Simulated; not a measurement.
# Ni2Ga4Tb2, PBE: a self-consistent calculation at fixed positions

Program: an electronic-structure code (development build), plane waves with its own PAW datasets. The cell is a known structure type with other elements put in, then strained and with its atoms displaced. It was generated, and needn't be a real material.

## Input

Lengths are in Å, energies in eV and positions fractional. Keys for the starting density, mixing and convergence are left out.

```yaml
crystal:
  lattice:
    - [4.078262, 0.006305, 0.001145]
    - [2.025923, -8.544212, -0.014397]
    - [-0.001129, -0.007045, -4.026479]
  atoms:
    - { symbol: Ni, position: [0.415218, 0.171254, 0.466179] }
    - { symbol: Ni, position: [0.55497, 0.837338, 0.513207] }
    - { symbol: Ga, position: [0.952104, 0.008918, 0.522284] }
    - { symbol: Tb, position: [0.197509, 0.735936, 0.007859] }
    - { symbol: Tb, position: [0.889679, 0.271831, 0.006593] }
    - { symbol: Ga, position: [0.258637, 0.404118, 0.554715] }
    - { symbol: Ga, position: [0.714894, 0.582209, 0.476328] }
    - { symbol: Ga, position: [0.517558, 0.990502, 0.972916] }
kpoints:
  mp_grid: { grid: [5, 2, 5], shift: [0.5, 0.5, 0.0] }
magnetization:
  spin_polarized: false
scf:
  occupations: { method: fermi_dirac }
  lower_state_search: "off"
hamiltonian:
  pseudopotentials: { kind: paw }
  xc: pbe
basis:
  ecutwfc: 420
```

## Result

- Free energy: -46692.0322 eV per cell, -5836.5040 eV per atom (its zero depends on the PAW datasets)
- Energy extrapolated to zero smearing: -46691.1827 eV per cell
- Valence electrons: 126
- k-points at the start of the run: 25
- Spin: not polarised

Electrons near each atom are the smooth valence density's integral over a sphere (radii in Å: Ni 1.38, Ga 1.40, Tb 1.40). The spheres may overlap, only waves up to 11 Å⁻¹ are summed, and the values aren't ionic charges.

| Atom | Electrons |
|---|---|
| Ni 1 | 18.10 |
| Ni 2 | 18.04 |
| Ga 3 | 12.31 |
| Tb 4 | 16.92 |
| Tb 5 | 16.93 |
| Ga 6 | 12.52 |
| Ga 7 | 12.25 |
| Ga 8 | 12.35 |

Long-wave Fourier components of the smooth valence density, as its integral over the cell times exp(-iG·r), in electrons:

| h k l | d, Å | Re | Im |
|---|---|---|---|
| 0 1 0 | 8.547 | 17.0 | -1.23 |
| 0 2 0 | 4.274 | -13.5 | 3.12 |
| 0 0 1 | 4.027 | -22.4 | 1.98 |
| 1 0 0 | 3.970 | -15.5 | -2.90 |
| 1 1 0 | 3.964 | -13.6 | -5.91 |
| 0 1 1 | 3.647 | -2.24 | 2.72 |
| 0 1 -1 | 3.638 | -0.10 | 0.94 |
| 1 -1 0 | 3.321 | -11.9 | 10.7 |
| 1 2 0 | 3.312 | 0.71 | 10.4 |
| 0 2 1 | 2.936 | -23.8 | 7.16 |
| 0 2 -1 | 2.925 | -8.97 | -3.28 |
| 0 3 0 | 2.849 | 0.07 | 1.98 |
| 1 0 -1 | 2.829 | 19.4 | -3.81 |
| 1 1 1 | 2.825 | 24.8 | -4.45 |

This state isn't known to be the ground state.
